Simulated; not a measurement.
# PtCoF6, PBE with spin-orbit coupling: a self-consistent calculation at fixed positions

Program: an electronic-structure code (development build), plane waves with its own PAW datasets. The cell is strained, with displaced atoms. It was generated, and needn't be a real material.

## Input

Lengths are in Å, energies in eV and positions fractional. Keys for the starting density, mixing and convergence are left out.

```yaml
crystal:
  lattice:
    - [4.986419, 0.038051, -0.011884]
    - [-2.460257, 4.354448, 0.019224]
    - [-0.03291, -2.901526, 4.660524]
  atoms:
    - { symbol: Pt, position: [0.021697, 0.019669, 6.9e-05] }
    - { symbol: Co, position: [0.499792, 0.99941, 0.487324] }
    - { symbol: F, position: [0.233133, 0.868135, 0.768953] }
    - { symbol: F, position: [0.900411, 0.113206, 0.752273] }
    - { symbol: F, position: [0.627783, 0.504811, 0.771288] }
    - { symbol: F, position: [0.728858, 0.106565, 0.265739] }
    - { symbol: F, position: [0.12333, 0.873231, 0.235916] }
    - { symbol: F, position: [0.323525, 0.458334, 0.250546] }
kpoints:
  mp_grid: { grid: [4, 5, 4], shift: [0.5, 0.5, 0.5] }
magnetization:
  noncollinear: true
  spin_orbit: true
scf:
  occupations: { method: fermi_dirac }
hamiltonian:
  pseudopotentials: { kind: paw_fr }
  xc: pbe
basis:
  ecutwfc: 420
```

## Result

- Free energy: -22526.6521 eV per cell, -2815.8315 eV per atom (its zero depends on the PAW datasets)
- Energy extrapolated to zero smearing: -22526.5569 eV per cell
- Valence electrons: 77
- k-points at the start of the run: 40
- Spin: spinor wavefunctions, with every site's spin moment under 0.01 μB

Electrons near each atom are the smooth valence density's integral over a sphere (radii in Å: Pt 1.40, Co 1.39, F 0.96). The spheres may overlap, only waves up to 11 Å⁻¹ are summed, and the values aren't ionic charges.

| Atom | Electrons |
|---|---|
| Pt 1 | 18.34 |
| Co 2 | 16.90 |
| F 3 | 6.80 |
| F 4 | 6.81 |
| F 5 | 6.69 |
| F 6 | 6.75 |
| F 7 | 6.75 |
| F 8 | 6.90 |

Long-wave Fourier components of the smooth valence density, as the integral over the cell of the density times exp(-iG·r), in electrons:

| h k l | d, Å | Re | Im |
|---|---|---|---|
| 0 0 1 | 4.669 | 1.09 | -1.19 |
| 0 1 -1 | 4.167 | 0.42 | 1.28 |
| 1 0 0 | 4.162 | 1.20 | -3.55 |
| 1 -1 0 | 4.122 | 0.53 | -0.35 |
| 0 1 0 | 3.720 | 31.5 | -1.79 |
| 1 0 -1 | 3.703 | 31.2 | -4.29 |
| 1 -1 1 | 3.655 | 31.5 | 1.00 |
| 1 0 1 | 2.729 | 16.7 | -0.75 |
| 1 -1 -1 | 2.726 | 17.3 | -4.53 |
| 0 1 -2 | 2.725 | 16.0 | -2.37 |
| 1 1 -1 | 2.534 | 5.13 | -8.14 |
| 1 -2 1 | 2.500 | 6.09 | 3.71 |
| 2 -1 0 | 2.493 | 9.74 | -1.06 |
| 0 1 1 | 2.366 | -4.15 | -1.29 |

A later search on this cell and these settings reached a state 131 meV per atom lower, so the state above isn't the ground state.
